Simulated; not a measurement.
# Ti2Na2S4, r2SCAN +U: a self-consistent calculation at fixed positions

Program: an electronic-structure code (development build), plane waves with its own PAW datasets. The cell matches entry 1538532 of the Crystallography Open Database, at 1.013 times its volume per atom.

## Input

Lengths are in Å, energies in eV and positions fractional. Keys for the starting density, mixing and convergence are left out.

```yaml
crystal:
  lattice:
    - [0.0, 2.01130557, 13.77812902]
    - [-1.74184874, -1.00566283, 13.77812902]
    - [1.74184874, -1.00566283, 13.77812902]
  atoms:
    - { symbol: Ti, position: [0.0, 0.0, 0.0], spin: 1.0 }
    - { symbol: Ti, position: [0.5, 0.5, 0.5], spin: -1.0 }
    - { symbol: Na, position: [0.25, 0.25, 0.25] }
    - { symbol: Na, position: [0.75, 0.75, 0.75] }
    - { symbol: S, position: [0.137, 0.137, 0.137] }
    - { symbol: S, position: [0.637, 0.637, 0.637] }
    - { symbol: S, position: [0.363, 0.363, 0.363] }
    - { symbol: S, position: [0.863, 0.863, 0.863] }
kpoints:
  mp_grid: { grid: [6, 6, 6], shift: [0.0, 0.0, 0.0] }
magnetization:
  spin_polarized: true
scf:
  occupations: { method: fermi_dirac }
hamiltonian:
  pseudopotentials: { kind: paw }
  xc: r2scan
  hubbard:
    projectors: all-electron-ortho-atomic
    sites: [{ species: Ti, l: d, u_eff: 2.08 }]
basis:
  ecutwfc: 500
```

## Result

- Free energy: -11617.1594 eV per cell, -1452.1449 eV per atom (its zero depends on the PAW datasets)
- Energy extrapolated to zero smearing: -11617.1588 eV per cell
- Valence electrons: 66
- k-points at the start of the run: 32
- Spin: collinear
- Total spin moment of the cell: about 0.0 μB

Electrons near each atom are the smooth valence density's integral over a sphere (radii in Å: Ti 1.40, Na 1.40, S 1.32). The spheres may overlap, only waves up to 11 Å⁻¹ are summed, and the values aren't ionic charges. The spin moments are the program's own, from other spheres that don't overlap.

| Atom | Electrons | Spin moment, μB |
|---|---|---|
| Ti 1 | 11.35 | 0.75 |
| Ti 2 | 11.35 | -0.75 |
| Na 3 | 8.22 | 0.00 |
| Na 4 | 8.22 | 0.00 |
| S 5 | 5.64 | 0.01 |
| S 6 | 5.64 | -0.01 |
| S 7 | 5.64 | -0.01 |
| S 8 | 5.64 | 0.01 |

Long-wave Fourier components of the smooth valence density, as its integral over the cell times exp(-iG·r), in electrons:

| h k l | d, Å | Re | Im |
|---|---|---|---|
| 2 2 2 | 6.889 | 13.9 | 0.00 |
| 4 4 4 | 3.445 | 21.5 | 0.00 |
| 1 1 0 | 2.985 | -0.31 | 0.00 |
| 0 1 1 | 2.985 | -0.31 | 0.00 |
| 1 0 1 | 2.985 | -0.31 | 0.00 |
| 1 2 1 | 2.896 | 17.6 | 0.00 |
| 1 1 2 | 2.896 | 17.6 | 0.00 |
| 2 1 1 | 2.896 | 17.6 | 0.00 |
| 2 3 3 | 2.605 | 32.2 | 0.00 |
| 3 3 2 | 2.605 | 32.2 | 0.00 |
| 3 2 3 | 2.605 | 32.2 | 0.00 |
| 3 4 3 | 2.437 | -4.75 | 0.00 |
| 3 3 4 | 2.437 | -4.75 | 0.00 |
| 4 3 3 | 2.437 | -4.75 | 0.00 |

This state isn't known to be the ground state.
